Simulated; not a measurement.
# Ga2Sn2O6, PBE: a self-consistent calculation at fixed positions

Program: an electronic-structure code (development build), plane waves with its own PAW datasets. The cell is a known structure type with other elements put in, at an estimated volume. It was generated, and needn't be a real material.

## Input

Lengths are in Å, energies in eV and positions fractional. Keys for the starting density, mixing and convergence are left out.

```yaml
crystal:
  lattice:
    - [0.0, 6.011183, 0.0]
    - [5.531649, -3.005592, 0.0]
    - [0.0, 0.0, -2.737843]
  atoms:
    - { symbol: Ga, position: [0.5, 0.5, 0.0] }
    - { symbol: Ga, position: [0.0, 0.5, 0.0] }
    - { symbol: Sn, position: [0.0, 0.0, 0.0] }
    - { symbol: Sn, position: [0.5, 0.0, 0.5] }
    - { symbol: O, position: [0.702, 0.0, 0.0] }
    - { symbol: O, position: [0.298, 0.0, 0.0] }
    - { symbol: O, position: [0.336, 0.672, 0.5] }
    - { symbol: O, position: [0.664, 0.328, 0.5] }
    - { symbol: O, position: [0.115, 0.23, 0.5] }
    - { symbol: O, position: [0.885, 0.77, 0.5] }
kpoints:
  mp_grid: { grid: [4, 3, 7], shift: [0.0, 0.5, 0.0] }
magnetization:
  spin_polarized: false
scf:
  occupations: { method: gaussian, width: 0.0189 }
  lower_state_search: "off"
hamiltonian:
  pseudopotentials: { kind: paw }
  xc: pbe
basis:
  ecutwfc: 420
```

## Result

- Free energy: -23004.2840 eV per cell, -2300.4284 eV per atom (its zero depends on the PAW datasets)
- Energy extrapolated to zero smearing: -23004.2836 eV per cell
- Valence electrons: 90
- k-points at the start of the run: 28
- Spin: not polarised

Electrons near each atom are the smooth valence density's integral over a sphere (radii in Å: Ga 1.40, Sn 1.40, O 0.95). The spheres may overlap, only waves up to 11 Å⁻¹ are summed, and the values aren't ionic charges.

| Atom | Electrons |
|---|---|
| Ga 1 | 11.91 |
| Ga 2 | 11.91 |
| Sn 3 | 14.96 |
| Sn 4 | 15.11 |
| O 5 | 6.23 |
| O 6 | 6.23 |
| O 7 | 5.84 |
| O 8 | 5.84 |
| O 9 | 5.94 |
| O 10 | 5.94 |

Long-wave Fourier components of the smooth valence density, as its integral over the cell times exp(-iG·r), in electrons:

| h k l | d, Å | Re | Im |
|---|---|---|---|
| 0 1 0 | 5.532 | 7.51 | 0.00 |
| 1 0 0 | 5.282 | -0.66 | 0.00 |
| 1 -1 0 | 5.282 | -0.66 | 0.00 |
| 1 1 0 | 3.143 | 1.27 | 0.00 |
| 1 -2 0 | 3.143 | 1.27 | 0.00 |
| 2 -1 0 | 3.006 | 8.80 | 0.00 |
| 0 2 0 | 2.766 | 28.0 | 0.00 |
| 0 0 1 | 2.738 | 8.73 | 0.00 |
| 2 0 0 | 2.641 | 21.7 | 0.00 |
| 2 -2 0 | 2.641 | 21.7 | 0.00 |
| 0 1 1 | 2.454 | -5.50 | 0.00 |
| 0 1 -1 | 2.454 | -5.50 | 0.00 |
| 1 0 1 | 2.431 | 9.20 | 0.00 |
| 1 0 -1 | 2.431 | 9.20 | 0.00 |

This state isn't known to be the ground state.
